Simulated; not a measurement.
# SrGaHCo, PBE with spin-orbit coupling: a self-consistent calculation at fixed positions

Program: an electronic-structure code (development build), plane waves with its own PAW datasets. The cell is a known structure type with other elements put in, at an estimated volume. It was generated, and needn't be a real material.

## Input

Lengths are in Å, energies in eV and positions fractional. Keys for the starting density, mixing and convergence are left out.

```yaml
crystal:
  lattice:
    - [2.025469, 3.508214, 0.0]
    - [-2.025469, 3.508214, 0.0]
    - [0.0, 0.0, 4.838666]
  atoms:
    - { symbol: Sr, position: [0.0, 0.0, 0.0] }
    - { symbol: Ga, position: [0.6667, 0.6666, 0.5494] }
    - { symbol: H, position: [0.6667, 0.6666, 0.9031] }
    - { symbol: Co, position: [0.3333, 0.3334, 0.4444] }
kpoints:
  mp_grid: { grid: [5, 5, 4], shift: [0.0, 0.0, 0.5] }
magnetization:
  noncollinear: true
  spin_orbit: true
scf:
  occupations: { method: methfessel_paxton, width: 0.1335 }
hamiltonian:
  pseudopotentials: { kind: paw_fr }
  xc: pbe
basis:
  ecutwfc: 420
```

## Result

- Free energy: -12470.0113 eV per cell, -3117.5028 eV per atom (its zero depends on the PAW datasets)
- Energy extrapolated to zero smearing: -12470.0117 eV per cell
- Valence electrons: 41
- k-points at the start of the run: 30
- Spin: spinor wavefunctions, with every site's spin moment under 0.01 μB

Electrons near each atom are the smooth valence density's integral over a sphere (radii in Å: Sr 1.40, Ga 1.40, H 0.66, Co 1.39). The spheres may overlap, only waves up to 11 Å⁻¹ are summed, and the values aren't ionic charges.

| Atom | Electrons |
|---|---|
| Sr 1 | 8.11 |
| Ga 2 | 12.28 |
| H 3 | 0.69 |
| Co 4 | 16.53 |

Long-wave Fourier components of the smooth valence density, as its integral over the cell times exp(-iG·r), in electrons:

| h k l | d, Å | Re | Im |
|---|---|---|---|
| 0 0 1 | 4.839 | -17.0 | -1.26 |
| 0 1 0 | 3.508 | -6.62 | -2.55 |
| 1 0 0 | 3.508 | -6.61 | -2.55 |
| 1 1 0 | 3.508 | -6.61 | 2.55 |
| 0 1 1 | 2.840 | 7.71 | 3.80 |
| 0 1 -1 | 2.840 | 20.3 | 2.67 |
| 1 0 1 | 2.840 | 7.69 | 3.80 |
| 1 0 -1 | 2.840 | 20.3 | 2.67 |
| 1 1 1 | 2.840 | 20.3 | -2.67 |
| 1 1 -1 | 2.840 | 7.69 | -3.80 |
| 0 0 2 | 2.419 | 18.7 | 3.06 |
| 1 2 0 | 2.026 | 19.6 | 0.00 |
| 1 -1 0 | 2.026 | 19.6 | 0.00 |
| 2 1 0 | 2.026 | 19.6 | 0.00 |

This state isn't known to be the ground state.
